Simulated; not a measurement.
# Pb2I2F2, PBE: a self-consistent calculation at fixed positions

Program: an electronic-structure code (development build), plane waves with its own PAW datasets. The cell matches entry 2200401 of the Crystallography Open Database, at 1.005 times its volume per atom.

## Input

Lengths are in Å, energies in eV and positions fractional. Keys for the starting density, mixing and convergence are left out.

```yaml
crystal:
  lattice:
    - [4.244792, 0.0, 0.0]
    - [0.0, 4.244792, 0.0]
    - [0.0, 0.0, 8.815352]
  atoms:
    - { symbol: Pb, position: [0.25, 0.25, 0.16392] }
    - { symbol: Pb, position: [0.75, 0.75, 0.83608] }
    - { symbol: I, position: [0.25, 0.25, 0.66297] }
    - { symbol: I, position: [0.75, 0.75, 0.33703] }
    - { symbol: F, position: [0.75, 0.25, 0.0] }
    - { symbol: F, position: [0.25, 0.75, 0.0] }
kpoints:
  mp_grid: { grid: [4, 4, 2], shift: [0.5, 0.5, 0.0] }
magnetization:
  spin_polarized: false
scf:
  occupations: { method: fermi_dirac }
  lower_state_search: "off"
hamiltonian:
  pseudopotentials: { kind: paw }
  xc: pbe
basis:
  ecutwfc: 420
```

## Result

- Free energy: -40458.7804 eV per cell, -6743.1301 eV per atom (its zero depends on the PAW datasets)
- Energy extrapolated to zero smearing: -40458.7804 eV per cell
- Valence electrons: 76
- k-points at the start of the run: 6
- Spin: not polarised

Electrons near each atom are the smooth valence density's integral over a sphere (radii in Å: Pb 1.40, I 1.40, F 0.96). The spheres may overlap, only waves up to 11 Å⁻¹ are summed, and the values aren't ionic charges.

| Atom | Electrons |
|---|---|
| Pb 1 | 11.76 |
| Pb 2 | 11.76 |
| I 3 | 15.09 |
| I 4 | 15.09 |
| F 5 | 6.66 |
| F 6 | 6.66 |

Long-wave Fourier components of the smooth valence density, as its integral over the cell times exp(-iG·r), in electrons:

| h k l | d, Å | Re | Im |
|---|---|---|---|
| 0 0 1 | 8.815 | 10.2 | 0.00 |
| 0 0 2 | 4.408 | -8.87 | 0.00 |
| 0 1 1 | 3.825 | 5.12 | 0.00 |
| 0 1 -1 | 3.825 | -5.12 | 0.00 |
| 1 0 1 | 3.825 | 5.12 | 0.00 |
| 1 0 -1 | 3.825 | -5.12 | 0.00 |
| 0 1 2 | 3.058 | -31.6 | 0.00 |
| 0 1 -2 | 3.058 | 31.6 | 0.00 |
| 1 0 2 | 3.058 | -31.6 | 0.00 |
| 1 0 -2 | 3.058 | 31.6 | 0.00 |
| 1 1 0 | 3.002 | -24.1 | 0.00 |
| 1 -1 0 | 3.002 | 24.1 | 0.00 |
| 0 0 3 | 2.938 | 16.0 | 0.00 |
| 1 1 1 | 2.841 | 13.4 | 0.00 |

This state isn't known to be the ground state.
